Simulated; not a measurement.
# SbMn2Na3O6, r2SCAN with spin-orbit coupling: a self-consistent calculation at fixed positions

Program: an electronic-structure code (development build), plane waves with its own PAW datasets. The cell matches entry 7700060 of the Crystallography Open Database, at 1.009 times its volume per atom.

## Input

Lengths are in Å, energies in eV and positions fractional. Keys for the starting density, mixing and convergence are left out.

```yaml
crystal:
  lattice:
    - [2.75338, 4.75663, 0.0]
    - [2.75338, -4.75663, 0.0]
    - [1.863622, 0.0, -5.416843]
  atoms:
    - { symbol: Sb, position: [0.0, 0.0, 0.0] }
    - { symbol: Mn, position: [0.6664, 0.3336, 0.0] }
    - { symbol: Mn, position: [0.3336, 0.6664, 0.0] }
    - { symbol: Na, position: [0.5, 0.5, 0.5] }
    - { symbol: Na, position: [0.8328, 0.1672, 0.5] }
    - { symbol: Na, position: [0.1672, 0.8328, 0.5] }
    - { symbol: O, position: [0.6316, 0.943, 0.2094] }
    - { symbol: O, position: [0.057, 0.3684, 0.7906] }
    - { symbol: O, position: [0.3684, 0.057, 0.7906] }
    - { symbol: O, position: [0.943, 0.6316, 0.2094] }
    - { symbol: O, position: [0.7579, 0.7579, 0.8039] }
    - { symbol: O, position: [0.2421, 0.2421, 0.1961] }
kpoints:
  mp_grid: { grid: [4, 4, 4], shift: [0.0, 0.0, 0.0] }
magnetization:
  noncollinear: true
  spin_orbit: true
scf:
  occupations: { method: fermi_dirac, width: 0.0929 }
hamiltonian:
  pseudopotentials: { kind: paw_fr }
  xc: r2scan
basis:
  ecutwfc: 500
```

## Result

- Free energy: -22171.9496 eV per cell, -1847.6625 eV per atom (its zero depends on the PAW datasets)
- Energy extrapolated to zero smearing: -22171.7882 eV per cell
- Valence electrons: 108
- k-points at the start of the run: 24
- Spin: spinor wavefunctions, with every site's spin moment under 0.01 μB

Electrons near each atom are the smooth valence density's integral over a sphere (radii in Å: Sb 1.40, Mn 1.40, Na 1.40, O 0.95). The spheres may overlap, only waves up to 11 Å⁻¹ are summed, and the values aren't ionic charges.

| Atom | Electrons |
|---|---|
| Sb 1 | 13.82 |
| Mn 2 | 14.29 |
| Mn 3 | 14.29 |
| Na 4 | 8.40 |
| Na 5 | 8.45 |
| Na 6 | 8.45 |
| O 7 | 5.71 |
| O 8 | 5.71 |
| O 9 | 5.71 |
| O 10 | 5.71 |
| O 11 | 5.72 |
| O 12 | 5.72 |

Long-wave Fourier components of the smooth valence density, as its integral over the cell times exp(-iG·r), in electrons:

| h k l | d, Å | Re | Im |
|---|---|---|---|
| 0 0 1 | 5.417 | 23.8 | 0.00 |
| 1 -1 0 | 4.757 | 1.51 | 0.00 |
| 0 1 0 | 4.568 | 2.06 | 0.00 |
| 1 0 0 | 4.568 | 2.06 | 0.00 |
| 0 1 1 | 4.119 | 0.66 | 0.00 |
| 1 0 1 | 4.119 | 0.66 | 0.00 |
| 1 -1 1 | 3.574 | 0.05 | 0.00 |
| 1 -1 -1 | 3.574 | 0.05 | 0.00 |
| 0 1 -1 | 3.085 | -1.90 | 0.00 |
| 1 0 -1 | 3.085 | -1.90 | 0.00 |
| 1 1 1 | 2.717 | 8.39 | 0.00 |
| 0 0 2 | 2.708 | 25.2 | 0.00 |
| 1 -2 0 | 2.708 | 4.95 | 0.00 |
| 2 -1 0 | 2.708 | 4.95 | 0.00 |

A later search on this cell and these settings reached a state 496 meV per atom lower, so the state above isn't the ground state.
